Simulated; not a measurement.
# I2Na2O4H8, r2SCAN: a self-consistent calculation at fixed positions

Program: an electronic-structure code (development build), plane waves with its own PAW datasets. The cell is a known structure type with other elements put in, at an estimated volume, with no exact symmetry. It was generated, and needn't be a real material.

## Input

Lengths are in Å, energies in eV and positions fractional. Keys for the starting density, mixing and convergence are left out.

```yaml
crystal:
  lattice:
    - [5.80002172, 0.00363542, -0.00918525]
    - [-2.88338653, 6.24699044, 0.00440217]
    - [-1.0227056, -2.99627588, 6.13815886]
  atoms:
    - { symbol: I, position: [0.137772, 0.877636, 0.22266] }
    - { symbol: I, position: [0.859879, 0.121059, 0.774036] }
    - { symbol: Na, position: [0.823328, 0.635465, 0.478785] }
    - { symbol: Na, position: [0.17485, 0.356068, 0.516426] }
    - { symbol: O, position: [0.380281, 0.514141, 0.281401] }
    - { symbol: O, position: [0.616888, 0.484596, 0.71021] }
    - { symbol: O, position: [0.225049, 0.721636, 0.715042] }
    - { symbol: O, position: [0.791026, 0.285573, 0.296912] }
    - { symbol: H, position: [0.38748, 0.843509, 0.735466] }
    - { symbol: H, position: [0.618199, 0.15735, 0.272045] }
    - { symbol: H, position: [0.226108, 0.753964, 0.857975] }
    - { symbol: H, position: [0.791509, 0.259322, 0.146378] }
    - { symbol: H, position: [0.27093, 0.376095, 0.150082] }
    - { symbol: H, position: [0.721274, 0.619355, 0.84971] }
    - { symbol: H, position: [0.346379, 0.628092, 0.275962] }
    - { symbol: H, position: [0.65968, 0.366245, 0.716549] }
kpoints:
  mp_grid: { grid: [4, 3, 3], shift: [0.5, 0.0, 0.0] }
magnetization:
  spin_polarized: false
scf:
  occupations: { method: fermi_dirac }
  lower_state_search: "off"
hamiltonian:
  pseudopotentials: { kind: paw }
  xc: r2scan
basis:
  ecutwfc: 500
```

## Result

- Free energy: -20442.7825 eV per cell, -1277.6739 eV per atom (its zero depends on the PAW datasets)
- Energy extrapolated to zero smearing: -20442.7825 eV per cell
- Valence electrons: 84
- k-points at the start of the run: 18
- Spin: not polarised

Electrons near each atom are the smooth valence density's integral over a sphere (radii in Å: I 1.40, Na 1.40, O 0.95, H 0.66). The spheres may overlap, only waves up to 11 Å⁻¹ are summed, and the values aren't ionic charges.

| Atom | Electrons |
|---|---|
| I 1 | 15.18 |
| I 2 | 15.18 |
| Na 3 | 8.41 |
| Na 4 | 8.42 |
| O 5 | 6.13 |
| O 6 | 6.05 |
| O 7 | 6.12 |
| O 8 | 6.03 |
| H 9 | 1.22 |
| H 10 | 1.07 |
| H 11 | 1.14 |
| H 12 | 0.98 |
| H 13 | 1.13 |
| H 14 | 1.07 |
| H 15 | 1.26 |
| H 16 | 1.08 |

Long-wave Fourier components of the smooth valence density, as its integral over the cell times exp(-iG·r), in electrons:

| h k l | d, Å | Re | Im |
|---|---|---|---|
| 0 0 1 | 6.136 | -15.4 | -0.15 |
| 0 1 0 | 5.615 | -4.13 | -0.20 |
| 0 1 -1 | 5.521 | 6.64 | 0.34 |
| 1 -1 0 | 5.247 | -1.26 | 0.28 |
| 1 0 0 | 4.960 | 17.2 | -0.02 |
| 1 0 -1 | 4.710 | 13.5 | 0.00 |
| 1 -1 1 | 4.098 | -22.2 | -0.29 |
| 1 -1 -1 | 3.886 | 11.6 | 0.29 |
| 0 1 1 | 3.456 | 20.6 | 1.41 |
| 0 1 -2 | 3.390 | -18.1 | -0.32 |
| 1 1 -1 | 3.383 | 12.2 | 0.20 |
| 1 0 1 | 3.346 | -15.3 | -1.41 |
| 1 -2 1 | 3.276 | -22.3 | -0.31 |
| 1 -2 0 | 3.237 | -33.8 | 0.59 |

This state isn't known to be the ground state.
